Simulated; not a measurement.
# Na6S8Sb2, a composed functional: a self-consistent calculation at fixed positions

Program: an electronic-structure code (development build), plane waves with its own PAW datasets. The cell matches entry 4518779 of the Crystallography Open Database, at 1.031 times its volume per atom.

## Input

Lengths are in Å, energies in eV and positions fractional. Keys for the starting density, mixing and convergence are left out.

```yaml
crystal:
  lattice:
    - [7.237941, 0.0, 0.0]
    - [0.0, 7.237941, 0.0]
    - [0.0, 0.0, 7.363501]
  atoms:
    - { symbol: Na, position: [0.0, 0.5, 0.0601] }
    - { symbol: Na, position: [0.5, 0.0, 0.9399] }
    - { symbol: Na, position: [0.5, 0.0, 0.4399] }
    - { symbol: Na, position: [0.0, 0.5, 0.5601] }
    - { symbol: Na, position: [0.0, 0.0, 0.5] }
    - { symbol: Na, position: [0.5, 0.5, 0.0] }
    - { symbol: S, position: [0.2056, 0.1724, 0.1829] }
    - { symbol: S, position: [0.1724, 0.7944, 0.8171] }
    - { symbol: S, position: [0.7944, 0.8276, 0.1829] }
    - { symbol: S, position: [0.8276, 0.2056, 0.8171] }
    - { symbol: S, position: [0.7056, 0.3276, 0.3171] }
    - { symbol: S, position: [0.6724, 0.7056, 0.6829] }
    - { symbol: S, position: [0.2944, 0.6724, 0.3171] }
    - { symbol: S, position: [0.3276, 0.2944, 0.6829] }
    - { symbol: Sb, position: [0.0, 0.0, 0.0] }
    - { symbol: Sb, position: [0.5, 0.5, 0.5] }
kpoints:
  mp_grid: { grid: [3, 3, 3], shift: [0.0, 0.0, 0.5] }
magnetization:
  spin_polarized: false
scf:
  occupations: { method: fermi_dirac }
  lower_state_search: "off"
hamiltonian:
  pseudopotentials: { kind: paw }
  xc:
    exchange: { pbe: { weight: 1.0, kappa: 1.018, mu: 0.1545 } }
    correlation: pbesol
basis:
  ecutwfc: 420
```

## Result

- Free energy: -28912.4183 eV per cell, -1807.0261 eV per atom (its zero depends on the PAW datasets)
- Energy extrapolated to zero smearing: -28912.4183 eV per cell
- Valence electrons: 132
- k-points at the start of the run: 6
- Spin: not polarised

Electrons near each atom are the smooth valence density's integral over a sphere (radii in Å: Na 1.40, S 1.32, Sb 1.40). The spheres may overlap, only waves up to 11 Å⁻¹ are summed, and the values aren't ionic charges.

| Atom | Electrons |
|---|---|
| Na 1 | 8.20 |
| Na 2 | 8.20 |
| Na 3 | 8.20 |
| Na 4 | 8.20 |
| Na 5 | 8.17 |
| Na 6 | 8.17 |
| S 7 | 5.30 |
| S 8 | 5.30 |
| S 9 | 5.30 |
| S 10 | 5.30 |
| S 11 | 5.30 |
| S 12 | 5.30 |
| S 13 | 5.30 |
| S 14 | 5.30 |
| Sb 15 | 13.29 |
| Sb 16 | 13.29 |

Long-wave Fourier components of the smooth valence density, as its integral over the cell times exp(-iG·r), in electrons:

| h k l | d, Å | Re | Im |
|---|---|---|---|
| 0 1 1 | 5.162 | 14.0 | 0.00 |
| 0 1 -1 | 5.162 | 14.0 | 0.00 |
| 1 0 1 | 5.162 | 14.0 | 0.00 |
| 1 0 -1 | 5.162 | 14.0 | 0.00 |
| 1 1 0 | 5.118 | 13.0 | 0.00 |
| 1 -1 0 | 5.118 | 13.0 | 0.00 |
| 0 0 2 | 3.682 | 36.6 | 0.00 |
| 0 2 0 | 3.619 | 43.2 | 0.00 |
| 2 0 0 | 3.619 | 43.2 | 0.00 |
| 0 1 2 | 3.282 | 0.00 | 17.1 |
| 0 1 -2 | 3.282 | 0.00 | -17.1 |
| 1 0 2 | 3.282 | 0.00 | -17.1 |
| 1 0 -2 | 3.282 | 0.00 | 17.1 |
| 0 2 1 | 3.248 | 0.00 | -3.25 |

This state isn't known to be the ground state.
